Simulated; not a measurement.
# NiI2, a composed functional: a self-consistent calculation at fixed positions

Program: an electronic-structure code (development build), plane waves with its own PAW datasets. The cell is strained, with displaced atoms. It was generated, and needn't be a real material.

## Input

Lengths are in Å, energies in eV and positions fractional. Keys for the starting density, mixing and convergence are left out.

```yaml
crystal:
  lattice:
    - [3.915604, 0.05374, 0.001973]
    - [-1.911261, 3.367644, -0.028402]
    - [-1.938974, 1.051454, 6.516342]
  atoms:
    - { symbol: Ni, position: [0.950671, 0.949069, 0.003852] }
    - { symbol: I, position: [0.21267, 0.803614, 0.755869] }
    - { symbol: I, position: [0.810398, 0.285928, 0.231828] }
kpoints:
  mp_grid: { grid: [5, 5, 3], shift: [0.0, 0.5, 0.0] }
magnetization:
  spin_polarized: false
scf:
  occupations: { method: fermi_dirac }
  lower_state_search: "off"
hamiltonian:
  pseudopotentials: { kind: paw }
  xc:
    exchange: { pbe: { weight: 1.0, kappa: 0.462, mu: 0.2321 } }
    correlation: { pbe: { weight: 1.0, beta: 0.088 } }
basis:
  ecutwfc: 420
```

## Result

- Free energy: -20839.2390 eV per cell, -6946.4130 eV per atom (its zero depends on the PAW datasets)
- Energy extrapolated to zero smearing: -20839.1638 eV per cell
- Valence electrons: 52
- k-points at the start of the run: 38
- Spin: not polarised

Electrons near each atom are the smooth valence density's integral over a sphere (radii in Å: Ni 1.38, I 1.40). The spheres may overlap, only waves up to 11 Å⁻¹ are summed, and the values aren't ionic charges.

| Atom | Electrons |
|---|---|
| Ni 1 | 17.44 |
| I 2 | 15.07 |
| I 3 | 15.10 |

Long-wave Fourier components of the smooth valence density, as its integral over the cell times exp(-iG·r), in electrons:

| h k l | d, Å | Re | Im |
|---|---|---|---|
| 0 0 1 | 6.526 | 19.0 | -0.31 |
| 1 0 0 | 3.376 | 20.2 | 3.85 |
| 0 1 0 | 3.353 | 14.7 | 4.13 |
| 1 -1 -1 | 3.298 | 5.04 | -1.37 |
| 0 0 2 | 3.263 | -7.19 | -2.34 |
| 1 0 -1 | 3.246 | -6.52 | 6.84 |
| 0 1 1 | 3.190 | -7.05 | 9.15 |
| 1 -1 0 | 3.180 | -5.42 | -4.27 |
| 0 1 -1 | 2.810 | 30.4 | -1.46 |
| 1 0 1 | 2.801 | 30.9 | 3.10 |
| 1 -1 -2 | 2.753 | 29.1 | 2.63 |
| 1 0 -2 | 2.590 | 4.03 | 5.62 |
| 1 -1 1 | 2.558 | 17.2 | 0.75 |
| 0 1 2 | 2.544 | 8.47 | 4.10 |

This state isn't known to be the ground state.
